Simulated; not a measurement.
# Ca4Te4, PBE: a self-consistent calculation at fixed positions

Program: an electronic-structure code (development build), plane waves with its own PAW datasets. The cell is strained, with displaced atoms. It was generated, and needn't be a real material.

## Input

Lengths are in Å, energies in eV and positions fractional. Keys for the starting density, mixing and convergence are left out.

```yaml
crystal:
  lattice:
    - [-3.263282, -0.160829, 3.151379]
    - [3.088437, -6.850537, 3.298193]
    - [3.271783, 6.712224, 2.838222]
  atoms:
    - { symbol: Ca, position: [0.991565, 0.995095, 0.985837] }
    - { symbol: Ca, position: [0.010817, 0.496243, 0.492851] }
    - { symbol: Ca, position: [0.521556, 0.999898, 0.508999] }
    - { symbol: Ca, position: [0.480335, 0.506731, 0.99441] }
    - { symbol: Te, position: [0.994529, 0.237464, 0.738806] }
    - { symbol: Te, position: [0.990737, 0.764874, 0.260006] }
    - { symbol: Te, position: [0.51756, 0.257791, 0.25267] }
    - { symbol: Te, position: [0.526055, 0.738284, 0.741555] }
kpoints:
  mp_grid: { grid: [4, 3, 3], shift: [0.0, 0.5, 0.5] }
magnetization:
  spin_polarized: false
scf:
  occupations: { method: fermi_dirac }
  lower_state_search: "off"
hamiltonian:
  pseudopotentials: { kind: paw }
  xc: pbe
basis:
  ecutwfc: 420
```

## Result

- Free energy: -35199.9965 eV per cell, -4399.9996 eV per atom (its zero depends on the PAW datasets)
- Energy extrapolated to zero smearing: -35199.9964 eV per cell
- Valence electrons: 104
- k-points at the start of the run: 19
- Spin: not polarised

Electrons near each atom are the smooth valence density's integral over a sphere (radii in Å: Ca 1.40, Te 1.40). The spheres may overlap, only waves up to 11 Å⁻¹ are summed, and the values aren't ionic charges.

| Atom | Electrons |
|---|---|
| Ca 1 | 8.35 |
| Ca 2 | 8.38 |
| Ca 3 | 8.41 |
| Ca 4 | 8.33 |
| Te 5 | 14.23 |
| Te 6 | 14.21 |
| Te 7 | 14.21 |
| Te 8 | 14.24 |

Long-wave Fourier components of the smooth valence density, as the integral over the cell of the density times exp(-iG·r), in electrons:

| h k l | d, Å | Re | Im |
|---|---|---|---|
| 0 1 0 | 7.505 | 0.74 | 0.38 |
| 0 0 1 | 7.289 | -2.99 | 1.11 |
| 0 1 -1 | 6.766 | 0.02 | -0.37 |
| 1 0 0 | 4.526 | 0.31 | 4.58 |
| 0 1 1 | 4.415 | -0.22 | 0.98 |
| 0 2 -1 | 4.070 | -4.66 | -1.38 |
| 1 0 -1 | 3.968 | -0.35 | -0.91 |
| 0 1 -2 | 3.966 | 0.85 | 0.98 |
| 1 1 -1 | 3.889 | -19.1 | 1.62 |
| 1 1 0 | 3.888 | 2.48 | 2.27 |
| 1 -1 0 | 3.863 | 4.20 | 2.60 |
| 0 2 0 | 3.752 | -18.3 | -0.06 |
| 1 0 1 | 3.733 | -1.14 | -1.29 |
| 1 -1 1 | 3.646 | -18.3 | 2.09 |

This state isn't known to be the ground state.
